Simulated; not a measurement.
# IF3, r2SCAN: a self-consistent calculation at fixed positions

Program: an electronic-structure code (development build), plane waves with its own PAW datasets. The cell is a known structure type with other elements put in, at an estimated volume. It was generated, and needn't be a real material.

## Input

Lengths are in Å, energies in eV and positions fractional. Keys for the starting density, mixing and convergence are left out.

```yaml
crystal:
  lattice:
    - [4.581355, 0.0, 0.0]
    - [0.0, 4.581355, 0.0]
    - [0.0, 0.0, 4.581355]
  atoms:
    - { symbol: I, position: [0.0, 0.0, 0.0] }
    - { symbol: F, position: [0.5, 0.0, 0.0] }
    - { symbol: F, position: [0.0, 0.5, 0.0] }
    - { symbol: F, position: [0.0, 0.0, 0.5] }
kpoints:
  mp_grid: { grid: [4, 4, 4], shift: [0.0, 0.0, 0.0] }
magnetization:
  spin_polarized: false
scf:
  occupations: { method: fermi_dirac }
  lower_state_search: "off"
hamiltonian:
  pseudopotentials: { kind: paw }
  xc: r2scan
basis:
  ecutwfc: 500
```

## Result

- Free energy: -9952.2273 eV per cell, -2488.0568 eV per atom (its zero depends on the PAW datasets)
- Energy extrapolated to zero smearing: -9952.1798 eV per cell
- Valence electrons: 38
- k-points at the start of the run: 10
- Spin: not polarised

Electrons near each atom are the smooth valence density's integral over a sphere (radii in Å: I 1.40, F 0.96). The spheres may overlap, only waves up to 11 Å⁻¹ are summed, and the values aren't ionic charges.

| Atom | Electrons |
|---|---|
| I 1 | 14.67 |
| F 2 | 6.62 |
| F 3 | 6.62 |
| F 4 | 6.62 |

Long-wave Fourier components of the smooth valence density, as its integral over the cell times exp(-iG·r), in electrons:

| h k l | d, Å | Re | Im |
|---|---|---|---|
| 0 0 1 | 4.581 | 19.1 | 0.00 |
| 0 1 0 | 4.581 | 19.1 | 0.00 |
| 1 0 0 | 4.581 | 19.1 | 0.00 |
| 0 1 1 | 3.240 | 4.80 | 0.00 |
| 0 1 -1 | 3.240 | 4.80 | 0.00 |
| 1 0 1 | 3.240 | 4.80 | 0.00 |
| 1 0 -1 | 3.240 | 4.80 | 0.00 |
| 1 1 0 | 3.240 | 4.80 | 0.00 |
| 1 -1 0 | 3.240 | 4.80 | 0.00 |
| 1 1 1 | 2.645 | -6.25 | 0.00 |
| 1 1 -1 | 2.645 | -6.25 | 0.00 |
| 1 -1 1 | 2.645 | -6.25 | 0.00 |
| 1 -1 -1 | 2.645 | -6.25 | 0.00 |
| 0 0 2 | 2.291 | 21.3 | 0.00 |

This state isn't known to be the ground state.
